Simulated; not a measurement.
# Tl2TiCl6Na, PBE: a self-consistent calculation at fixed positions

Program: an electronic-structure code (development build), plane waves with its own PAW datasets. The cell is a known structure type with other elements put in, at an estimated volume. It was generated, and needn't be a real material.

## Input

Lengths are in Å, energies in eV and positions fractional. Keys for the starting density, mixing and convergence are left out.

```yaml
crystal:
  lattice:
    - [0.0, 4.9286952, 4.9286952]
    - [4.9286952, 0.0, 4.9286952]
    - [4.9286952, 4.9286952, 0.0]
  atoms:
    - { symbol: Tl, position: [0.75, 0.75, 0.75] }
    - { symbol: Tl, position: [0.25, 0.25, 0.25] }
    - { symbol: Ti, position: [0.0, 0.0, 0.0] }
    - { symbol: Cl, position: [0.7696, 0.7696, 0.2304] }
    - { symbol: Cl, position: [0.2304, 0.2304, 0.7696] }
    - { symbol: Cl, position: [0.2304, 0.7696, 0.7696] }
    - { symbol: Cl, position: [0.7696, 0.2304, 0.2304] }
    - { symbol: Cl, position: [0.7696, 0.2304, 0.7696] }
    - { symbol: Cl, position: [0.2304, 0.7696, 0.2304] }
    - { symbol: Na, position: [0.5, 0.5, 0.5] }
kpoints:
  mp_grid: { grid: [3, 3, 3], shift: [0.0, 0.0, 0.0] }
magnetization:
  spin_polarized: true
  magnetic_field: -325.57
scf:
  occupations: { method: fermi_dirac }
hamiltonian:
  pseudopotentials: { kind: paw }
  xc: pbe
basis:
  ecutwfc: 420
```

## Result

- Free energy: -33364.7377 eV per cell, -3336.4738 eV per atom (its zero depends on the PAW datasets)
- Energy extrapolated to zero smearing: -33364.6641 eV per cell
- Valence electrons: 89
- k-points at the start of the run: 4
- Spin: collinear
- Total spin moment of the cell: about -1.0 μB

Electrons near each atom are the smooth valence density's integral over a sphere (radii in Å: Tl 1.40, Ti 1.40, Cl 1.28, Na 1.40). The spheres may overlap, only waves up to 11 Å⁻¹ are summed, and the values aren't ionic charges. The spin moments are the program's own, from other spheres that don't overlap.

| Atom | Electrons | Spin moment, μB |
|---|---|---|
| Tl 1 | 11.08 | -0.01 |
| Tl 2 | 11.08 | -0.01 |
| Ti 3 | 11.56 | -0.68 |
| Cl 4 | 6.30 | 0.00 |
| Cl 5 | 6.30 | 0.00 |
| Cl 6 | 6.30 | 0.00 |
| Cl 7 | 6.30 | 0.00 |
| Cl 8 | 6.30 | 0.00 |
| Cl 9 | 6.30 | 0.00 |
| Na 10 | 8.37 | 0.00 |

Long-wave Fourier components of the smooth valence density, as its integral over the cell times exp(-iG·r), in electrons:

| h k l | d, Å | Re | Im |
|---|---|---|---|
| 0 0 1 | 5.691 | 6.40 | 0.00 |
| 0 1 0 | 5.691 | 6.40 | 0.00 |
| 1 0 0 | 5.691 | 6.40 | 0.00 |
| 1 1 1 | 5.691 | 6.40 | 0.00 |
| 0 1 1 | 4.929 | 8.82 | 0.00 |
| 1 0 1 | 4.929 | 8.82 | 0.00 |
| 1 1 0 | 4.929 | 8.82 | 0.00 |
| 0 1 -1 | 3.485 | 22.9 | 0.00 |
| 1 0 -1 | 3.485 | 22.9 | 0.00 |
| 1 1 2 | 3.485 | 22.9 | 0.00 |
| 1 2 1 | 3.485 | 22.9 | 0.00 |
| 1 -1 0 | 3.485 | 22.9 | 0.00 |
| 2 1 1 | 3.485 | 22.9 | 0.00 |
| 0 1 2 | 2.972 | -0.21 | 0.00 |

This state isn't known to be the ground state.
